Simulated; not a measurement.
# Mn2DySi2, PBE: a self-consistent calculation at fixed positions

Program: an electronic-structure code (development build), plane waves with its own PAW datasets. The cell is strained, with displaced atoms. It was generated, and needn't be a real material.

## Input

Lengths are in Å, energies in eV and positions fractional. Keys for the starting density, mixing and convergence are left out.

```yaml
crystal:
  lattice:
    - [-0.005089, 3.950569, -0.00639]
    - [3.959507, -0.005089, 0.006452]
    - [1.968608, 1.981258, -5.229168]
  atoms:
    - { symbol: Mn, position: [0.711629, 0.250709, 0.487871] }
    - { symbol: Mn, position: [0.215845, 0.746396, 0.515449] }
    - { symbol: Dy, position: [0.053903, 0.03964, 0.952492] }
    - { symbol: Si, position: [0.357517, 0.418691, 0.242851] }
    - { symbol: Si, position: [0.651164, 0.647779, 0.76404] }
kpoints:
  mp_grid: { grid: [5, 5, 4], shift: [0.0, 0.0, 0.0] }
magnetization:
  spin_polarized: true
scf:
  occupations: { method: fermi_dirac }
hamiltonian:
  pseudopotentials: { kind: paw }
  xc: pbe
basis:
  ecutwfc: 420
```

## Result

- Free energy: -19676.9083 eV per cell, -3935.3817 eV per atom (its zero depends on the PAW datasets)
- Energy extrapolated to zero smearing: -19676.7901 eV per cell
- Valence electrons: 58
- k-points at the start of the run: 51
- Spin: collinear
- Total spin moment of the cell: about 8.5 μB

Electrons near each atom are the smooth valence density's integral over a sphere (radii in Å: Mn 1.40, Dy 1.40, Si 1.40). The spheres may overlap, only waves up to 11 Å⁻¹ are summed, and the values aren't ionic charges. The spin moments are the program's own, from other spheres that don't overlap.

| Atom | Electrons | Spin moment, μB |
|---|---|---|
| Mn 1 | 14.72 | 1.96 |
| Mn 2 | 14.81 | 1.71 |
| Dy 3 | 17.84 | 4.71 |
| Si 4 | 3.70 | -0.07 |
| Si 5 | 3.82 | -0.06 |

Long-wave Fourier components of the smooth valence density, as the integral over the cell of the density times exp(-iG·r), in electrons:

| h k l | d, Å | Re | Im |
|---|---|---|---|
| 0 0 1 | 5.229 | -9.95 | 5.20 |
| 0 1 0 | 3.707 | 11.0 | -2.97 |
| 1 0 1 | 3.700 | 13.7 | 0.07 |
| 0 1 1 | 3.699 | 10.2 | 1.28 |
| 1 0 0 | 3.692 | 11.1 | -4.80 |
| 1 -1 0 | 2.800 | -5.87 | -5.10 |
| 1 1 1 | 2.793 | -6.23 | -8.37 |
| 0 1 -1 | 2.621 | 12.4 | -6.02 |
| 1 0 2 | 2.618 | 8.14 | 2.06 |
| 0 0 2 | 2.615 | 26.5 | 6.01 |
| 0 1 2 | 2.612 | 14.5 | 3.54 |
| 1 0 -1 | 2.610 | 8.72 | -7.08 |
| 1 -1 1 | 2.473 | 28.3 | 5.99 |
| 1 -1 -1 | 2.464 | 27.2 | 0.05 |

This state isn't known to be the ground state. An open f shell has many self-consistent states, and a run often ends in a higher one.
